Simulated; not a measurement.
# STl, PBE: a self-consistent calculation at fixed positions

Program: an electronic-structure code (development build), plane waves with its own PAW datasets. The system is an isolated atom, molecule or cluster in a periodic box.

## Input

Lengths are in Å, energies in eV and positions fractional. Keys for the starting density, mixing and convergence are left out.

```yaml
crystal:
  lattice:
    - [7.60796, 0.0, 0.0]
    - [0.0, 9.613681, 0.0]
    - [0.0, 0.0, 10.605917]
  atoms:
    - { symbol: S, position: [0.840303, 0.013717, 0.666634] }
    - { symbol: Tl, position: [0.865208, 0.221988, 0.752435] }
kpoints:
  mp_grid: { grid: [1, 1, 1], shift: [0.0, 0.0, 0.0] }
magnetization:
  spin_polarized: false
scf:
  occupations: { method: fermi_dirac }
  lower_state_search: "off"
hamiltonian:
  pseudopotentials: { kind: paw }
  xc: pbe
basis:
  ecutwfc: 420
```

## Result

- Free energy: -12343.9897 eV per cell, -6171.9948 eV per atom (its zero depends on the PAW datasets)
- Energy extrapolated to zero smearing: -12343.8929 eV per cell
- Valence electrons: 19
- k-points at the start of the run: 1
- Spin: not polarised

Electrons near each atom are the smooth valence density's integral over a sphere (radii in Å: S 1.32, Tl 1.40). The spheres may overlap, only waves up to 11 Å⁻¹ are summed, and the values aren't ionic charges.

| Atom | Electrons |
|---|---|
| S 1 | 5.24 |
| Tl 2 | 11.34 |

Long-wave Fourier components of the smooth valence density, as its integral over the cell times exp(-iG·r), in electrons:

| h k l | d, Å | Re | Im |
|---|---|---|---|
| 0 0 1 | 10.606 | -2.74 | 17.1 |
| 0 1 0 | 9.614 | 7.86 | -12.1 |
| 1 0 0 | 7.608 | 10.5 | 13.1 |
| 0 1 1 | 7.123 | 8.72 | 6.72 |
| 0 1 -1 | 7.123 | -14.1 | -6.50 |
| 1 0 1 | 6.182 | -13.0 | 7.52 |
| 1 0 -1 | 6.182 | 10.6 | -11.5 |
| 1 1 0 | 5.966 | 12.2 | -1.59 |
| 1 -1 0 | 5.966 | -4.36 | 12.8 |
| 0 0 2 | 5.303 | -12.6 | -3.71 |
| 1 1 1 | 5.200 | 0.75 | 9.17 |
| 1 1 -1 | 5.200 | -3.42 | -13.0 |
| 1 -1 1 | 5.200 | -12.7 | -6.42 |
| 1 -1 -1 | 5.200 | 10.3 | 2.51 |

This state isn't known to be the ground state.
